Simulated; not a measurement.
# NC2H7, BLYP: a self-consistent calculation at fixed positions

Program: an electronic-structure code (development build), plane waves with its own PAW datasets. The system is an isolated atom, molecule or cluster in a periodic box.

## Input

Lengths are in Å, energies in eV and positions fractional. Keys for the starting density, mixing and convergence are left out.

```yaml
crystal:
  lattice:
    - [14.701882, 0.0, 0.0]
    - [0.0, 14.227249, 0.0]
    - [0.0, 0.0, 14.214638]
  atoms:
    - { symbol: "N", position: [0.40367932, 0.542289146, 0.477522778] }
    - { symbol: C, position: [0.480439998, 0.472343017, 0.45906669] }
    - { symbol: C, position: [0.546331162, 0.48417217, 0.540028847] }
    - { symbol: H, position: [0.385625558, 0.523797875, 0.535824103] }
    - { symbol: H, position: [0.428300072, 0.601509658, 0.474611823] }
    - { symbol: H, position: [0.506757063, 0.477780169, 0.3988439] }
    - { symbol: H, position: [0.452370994, 0.398490342, 0.46447794] }
    - { symbol: H, position: [0.530226821, 0.449211107, 0.6011561] }
    - { symbol: H, position: [0.565097159, 0.561549683, 0.553734322] }
    - { symbol: H, position: [0.614374442, 0.462912769, 0.508713848] }
kpoints:
  mp_grid: { grid: [1, 1, 1], shift: [0.0, 0.0, 0.0] }
magnetization:
  spin_polarized: false
scf:
  occupations: { method: fermi_dirac }
  lower_state_search: "off"
hamiltonian:
  pseudopotentials: { kind: paw }
  xc: blyp
basis:
  ecutwfc: 420
```

## Result

- Free energy: -1000.2681 eV per cell, -100.0268 eV per atom (its zero depends on the PAW datasets)
- Energy extrapolated to zero smearing: -1000.2681 eV per cell
- Valence electrons: 20
- k-points at the start of the run: 1
- Spin: not polarised

Electrons near each atom are the smooth valence density's integral over a sphere (radii in Å: N 1.02, C 1.06, H 0.66). The spheres may overlap, only waves up to 11 Å⁻¹ are summed, and the values aren't ionic charges.

| Atom | Electrons |
|---|---|
| N 1 | 5.62 |
| C 2 | 4.76 |
| C 3 | 4.61 |
| H 4 | 1.21 |
| H 5 | 1.18 |
| H 6 | 1.10 |
| H 7 | 0.84 |
| H 8 | 0.96 |
| H 9 | 0.81 |
| H 10 | 0.83 |

Long-wave Fourier components of the smooth valence density, as its integral over the cell times exp(-iG·r), in electrons:

| h k l | d, Å | Re | Im |
|---|---|---|---|
| 1 0 0 | 14.702 | -17.7 | -2.34 |
| 0 1 0 | 14.227 | -18.8 | 0.08 |
| 0 0 1 | 14.215 | -18.8 | -0.56 |
| 1 1 0 | 10.224 | 17.7 | 2.28 |
| 1 -1 0 | 10.224 | 15.7 | 1.94 |
| 1 0 1 | 10.219 | 15.5 | 2.81 |
| 1 0 -1 | 10.219 | 17.7 | 1.82 |
| 0 1 1 | 10.056 | 17.7 | 0.33 |
| 0 1 -1 | 10.056 | 17.6 | -0.66 |
| 1 1 1 | 8.300 | -15.6 | -2.67 |
| 1 1 -1 | 8.300 | -17.7 | -1.68 |
| 1 -1 1 | 8.300 | -13.6 | -2.40 |
| 1 -1 -1 | 8.300 | -15.7 | -1.63 |
| 2 0 0 | 7.351 | 12.1 | 3.44 |

This state isn't known to be the ground state.
